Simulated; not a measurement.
# Co2, PBE with spin-orbit coupling: a self-consistent calculation at fixed positions

Program: an electronic-structure code (development build), plane waves with its own PAW datasets. The cell is a known structure type with other elements put in, at an estimated volume. It was generated, and needn't be a real material.

## Input

Lengths are in Å, energies in eV and positions fractional. Keys for the starting density, mixing and convergence are left out.

```yaml
crystal:
  lattice:
    - [1.790527, 1.790527, 3.581054]
    - [3.581054, 1.790527, 1.790527]
    - [1.790527, 3.581054, 1.790527]
  atoms:
    - { symbol: Co, position: [0.0, 0.0, 0.0], spin: 3, spin_axis: [0.97946, -0.15634, -0.12737] }
    - { symbol: Co, position: [0.5, 0.5, 0.5], spin: 3, spin_axis: [0.97946, -0.15634, -0.12737] }
kpoints:
  mp_grid: { grid: [8, 8, 8], shift: [0.5, 0.5, 0.5] }
magnetization:
  noncollinear: true
  spin_orbit: true
scf:
  occupations: { method: fermi_dirac }
hamiltonian:
  pseudopotentials: { kind: paw_fr }
  xc: pbe
basis:
  ecutwfc: 420
```

## Result

- Free energy: -10252.7862 eV per cell, -5126.3931 eV per atom (its zero depends on the PAW datasets)
- Energy extrapolated to zero smearing: -10252.7468 eV per cell
- Valence electrons: 34
- k-points at the start of the run: 256
- Spin: spinor wavefunctions
- Total spin moment of the cell: about (3.3, -0.5, -0.4) μB

Electrons near each atom are the smooth valence density's integral over a sphere (radii in Å: Co 1.39). The spheres may overlap, only waves up to 11 Å⁻¹ are summed, and the values aren't ionic charges. The spin moments are the program's own, under a smooth weight round each atom that overlaps its neighbours', so an atom can show some of a neighbour's spin and they needn't add up to the total.

| Atom | Electrons | Spin moment (x, y, z), μB |
|---|---|---|
| Co 1 | 16.86 | 1.66, -0.27, -0.22 |
| Co 2 | 16.86 | 1.66, -0.27, -0.22 |

Long-wave Fourier components of the smooth valence density, as its integral over the cell times exp(-iG·r), in electrons:

| h k l | d, Å | Re | Im |
|---|---|---|---|
| 1 1 0 | 2.067 | 19.6 | 0.00 |
| 0 1 1 | 2.067 | 19.6 | 0.00 |
| 1 0 1 | 2.067 | 19.6 | 0.00 |
| 2 2 2 | 2.067 | 19.6 | 0.00 |
| 1 2 1 | 1.790 | 17.2 | 0.00 |
| 2 1 1 | 1.790 | 17.2 | 0.00 |
| 1 1 2 | 1.790 | 17.2 | 0.00 |
| 1 -1 0 | 1.266 | 11.1 | 0.00 |
| 3 3 2 | 1.266 | 11.1 | 0.00 |
| 0 1 -1 | 1.266 | 11.1 | 0.00 |
| 1 0 -1 | 1.266 | 11.1 | 0.00 |
| 3 2 3 | 1.266 | 11.1 | 0.00 |
| 2 3 3 | 1.266 | 11.1 | 0.00 |
| 3 2 1 | 1.080 | 8.26 | 0.00 |

This state isn't known to be the ground state.
